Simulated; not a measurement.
# Hg2In4S8, PBE: a self-consistent calculation at fixed positions

Program: an electronic-structure code (development build), plane waves with its own PAW datasets. The cell is strained, with displaced atoms. It was generated, and needn't be a real material.

## Input

Lengths are in Å, energies in eV and positions fractional. Keys for the starting density, mixing and convergence are left out.

```yaml
crystal:
  lattice:
    - [-0.111693, 5.38603, 5.327177]
    - [5.280587, -0.075021, 5.290505]
    - [5.107904, 5.176675, 0.097662]
  atoms:
    - { symbol: Hg, position: [0.006356, 0.011019, 0.980088] }
    - { symbol: Hg, position: [0.249874, 0.222336, 0.281447] }
    - { symbol: In, position: [0.627093, 0.625891, 0.610159] }
    - { symbol: In, position: [0.129775, 0.635143, 0.623175] }
    - { symbol: In, position: [0.593522, 0.640899, 0.14224] }
    - { symbol: In, position: [0.612322, 0.112999, 0.620818] }
    - { symbol: S, position: [0.39504, 0.372478, 0.392792] }
    - { symbol: S, position: [0.409108, 0.867623, 0.836324] }
    - { symbol: S, position: [0.404148, 0.360474, 0.863177] }
    - { symbol: S, position: [0.865177, 0.42676, 0.867552] }
    - { symbol: S, position: [0.818187, 0.362517, 0.424308] }
    - { symbol: S, position: [0.842928, 0.883402, 0.834794] }
    - { symbol: S, position: [0.398192, 0.835074, 0.39977] }
    - { symbol: S, position: [0.84901, 0.885697, 0.4145] }
kpoints:
  mp_grid: { grid: [3, 3, 3], shift: [0.0, 0.0, 0.5] }
magnetization:
  spin_polarized: false
scf:
  occupations: { method: fermi_dirac }
  lower_state_search: "off"
hamiltonian:
  pseudopotentials: { kind: paw }
  xc: pbe
basis:
  ecutwfc: 420
```

## Result

- Free energy: -57237.2928 eV per cell, -4088.3781 eV per atom (its zero depends on the PAW datasets)
- Energy extrapolated to zero smearing: -57237.2924 eV per cell
- Valence electrons: 140
- k-points at the start of the run: 14
- Spin: not polarised

Electrons near each atom are the smooth valence density's integral over a sphere (radii in Å: Hg 1.40, In 1.40, S 1.32). The spheres may overlap, only waves up to 11 Å⁻¹ are summed, and the values aren't ionic charges.

| Atom | Electrons |
|---|---|
| Hg 1 | 18.56 |
| Hg 2 | 18.66 |
| In 3 | 11.74 |
| In 4 | 11.55 |
| In 5 | 11.59 |
| In 6 | 12.00 |
| S 7 | 5.53 |
| S 8 | 5.53 |
| S 9 | 5.41 |
| S 10 | 5.40 |
| S 11 | 5.47 |
| S 12 | 5.49 |
| S 13 | 5.65 |
| S 14 | 5.53 |

Long-wave Fourier components of the smooth valence density, as the integral over the cell of the density times exp(-iG·r), in electrons:

| h k l | d, Å | Re | Im |
|---|---|---|---|
| 1 0 0 | 6.227 | -5.32 | -0.08 |
| 0 1 0 | 6.171 | 5.82 | 0.04 |
| 1 1 1 | 6.056 | -0.67 | -1.18 |
| 0 0 1 | 5.907 | -8.16 | 3.85 |
| 1 0 1 | 5.312 | 0.88 | 3.90 |
| 1 1 0 | 5.258 | 0.61 | -4.24 |
| 0 1 1 | 5.244 | -0.78 | 1.16 |
| 1 -1 0 | 3.837 | 29.3 | 0.36 |
| 2 1 1 | 3.786 | 29.9 | -0.20 |
| 1 2 1 | 3.737 | 29.7 | -2.42 |
| 1 0 -1 | 3.690 | 30.2 | -3.56 |
| 0 1 -1 | 3.690 | 27.5 | -0.37 |
| 1 1 2 | 3.635 | 28.8 | -1.00 |
| 2 0 1 | 3.265 | 26.6 | 23.3 |

This state isn't known to be the ground state.
